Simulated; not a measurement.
# Y2, a composed functional: a self-consistent calculation at fixed positions

Program: an electronic-structure code (development build), plane waves with its own PAW datasets. The cell is a known structure type with other elements put in, at an estimated volume. It was generated, and needn't be a real material.

## Input

Lengths are in Å, energies in eV and positions fractional. Keys for the starting density, mixing and convergence are left out.

```yaml
crystal:
  lattice:
    - [1.846797, 3.198746, 0.0]
    - [-1.846797, 3.198746, 0.0]
    - [0.0, 0.0, 5.81611]
  atoms:
    - { symbol: "Y", position: [0.33333, 0.33334, 0.25] }
    - { symbol: "Y", position: [0.66666, 0.66667, 0.75] }
kpoints:
  mp_grid: { grid: [6, 6, 3], shift: [0.0, 0.0, 0.0] }
magnetization:
  spin_polarized: false
scf:
  occupations: { method: fermi_dirac, width: 0.0496 }
  lower_state_search: "off"
hamiltonian:
  pseudopotentials: { kind: paw }
  xc:
    exchange: { pbe: { weight: 1.0, kappa: 0.883, mu: 0.1205 } }
    correlation: pbesol
basis:
  ecutwfc: 420
```

## Result

- Free energy: -7586.9775 eV per cell, -3793.4887 eV per atom (its zero depends on the PAW datasets)
- Energy extrapolated to zero smearing: -7586.9647 eV per cell
- Valence electrons: 22
- k-points at the start of the run: 14
- Spin: not polarised

Electrons near each atom are the smooth valence density's integral over a sphere (radii in Å: Y 1.40). The spheres may overlap, only waves up to 11 Å⁻¹ are summed, and the values aren't ionic charges.

| Atom | Electrons |
|---|---|
| Y 1 | 8.81 |
| Y 2 | 8.81 |

Long-wave Fourier components of the smooth valence density, as its integral over the cell times exp(-iG·r), in electrons:

| h k l | d, Å | Re | Im |
|---|---|---|---|
| 1 1 0 | 3.199 | -5.56 | 0.00 |
| 0 1 0 | 3.199 | -5.56 | 0.00 |
| 1 0 0 | 3.199 | -5.56 | 0.00 |
| 0 0 2 | 2.908 | -9.96 | 0.00 |
| 0 1 1 | 2.803 | -8.27 | 0.00 |
| 0 1 -1 | 2.803 | 8.27 | 0.00 |
| 1 0 1 | 2.803 | -8.27 | 0.00 |
| 1 0 -1 | 2.803 | 8.27 | 0.00 |
| 1 1 1 | 2.803 | 8.27 | 0.00 |
| 1 1 -1 | 2.803 | -8.27 | 0.00 |
| 0 1 2 | 2.152 | 3.37 | 0.00 |
| 0 1 -2 | 2.152 | 3.37 | 0.00 |
| 1 0 2 | 2.152 | 3.37 | 0.00 |
| 1 0 -2 | 2.152 | 3.37 | 0.00 |

This state isn't known to be the ground state.
